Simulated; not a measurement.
# MnAu2Rh, r2SCAN: a self-consistent calculation at fixed positions

Program: an electronic-structure code (development build), plane waves with its own PAW datasets. The cell is a known structure type with other elements put in, then strained and with its atoms displaced. It was generated, and needn't be a real material.

## Input

Lengths are in Å, energies in eV and positions fractional. Keys for the starting density, mixing and convergence are left out.

```yaml
crystal:
  lattice:
    - [0.004868, 3.0238, 3.03766]
    - [3.021184, 0.009008, 3.03352]
    - [3.018136, 3.016612, 0.012056]
  atoms:
    - { symbol: Mn, position: [0.476265, 0.535707, 0.479826] }
    - { symbol: Au, position: [0.265998, 0.28745, 0.250127] }
    - { symbol: Au, position: [0.736312, 0.733137, 0.762427] }
    - { symbol: Rh, position: [0.970301, 0.998857, 0.012342] }
kpoints:
  mp_grid: { grid: [5, 5, 5], shift: [0.0, 0.5, 0.5] }
magnetization:
  spin_polarized: false
scf:
  occupations: { method: fermi_dirac }
  lower_state_search: "off"
hamiltonian:
  pseudopotentials: { kind: paw }
  xc: r2scan
basis:
  ecutwfc: 500
```

## Result

- Free energy: -36643.0343 eV per cell, -9160.7586 eV per atom (its zero depends on the PAW datasets)
- Energy extrapolated to zero smearing: -36642.9418 eV per cell
- Valence electrons: 70
- k-points at the start of the run: 63
- Spin: not polarised

Electrons near each atom are the smooth valence density's integral over a sphere (radii in Å: Mn 1.40, Au 1.40, Rh 1.40). The spheres may overlap, only waves up to 11 Å⁻¹ are summed, and the values aren't ionic charges.

| Atom | Electrons |
|---|---|
| Mn 1 | 14.76 |
| Au 2 | 18.33 |
| Au 3 | 18.29 |
| Rh 4 | 16.63 |

Long-wave Fourier components of the smooth valence density, as its integral over the cell times exp(-iG·r), in electrons:

| h k l | d, Å | Re | Im |
|---|---|---|---|
| 1 1 1 | 3.498 | 6.47 | 0.15 |
| 1 0 0 | 3.491 | -1.84 | 0.57 |
| 0 1 0 | 3.484 | -3.48 | 2.91 |
| 0 0 1 | 3.480 | 1.75 | -2.41 |
| 1 1 0 | 3.030 | -1.70 | 2.94 |
| 0 1 1 | 3.017 | -2.06 | 0.65 |
| 1 0 1 | 3.016 | -2.72 | 5.13 |
| 2 1 1 | 2.143 | 29.7 | 2.03 |
| 1 2 1 | 2.141 | 29.4 | -3.01 |
| 1 0 -1 | 2.135 | 30.5 | 2.60 |
| 1 1 2 | 2.134 | 30.3 | -0.61 |
| 1 -1 0 | 2.132 | 30.2 | 5.11 |
| 0 1 -1 | 2.132 | 30.0 | -2.50 |
| 2 2 1 | 1.829 | -6.85 | 2.95 |

This state isn't known to be the ground state.
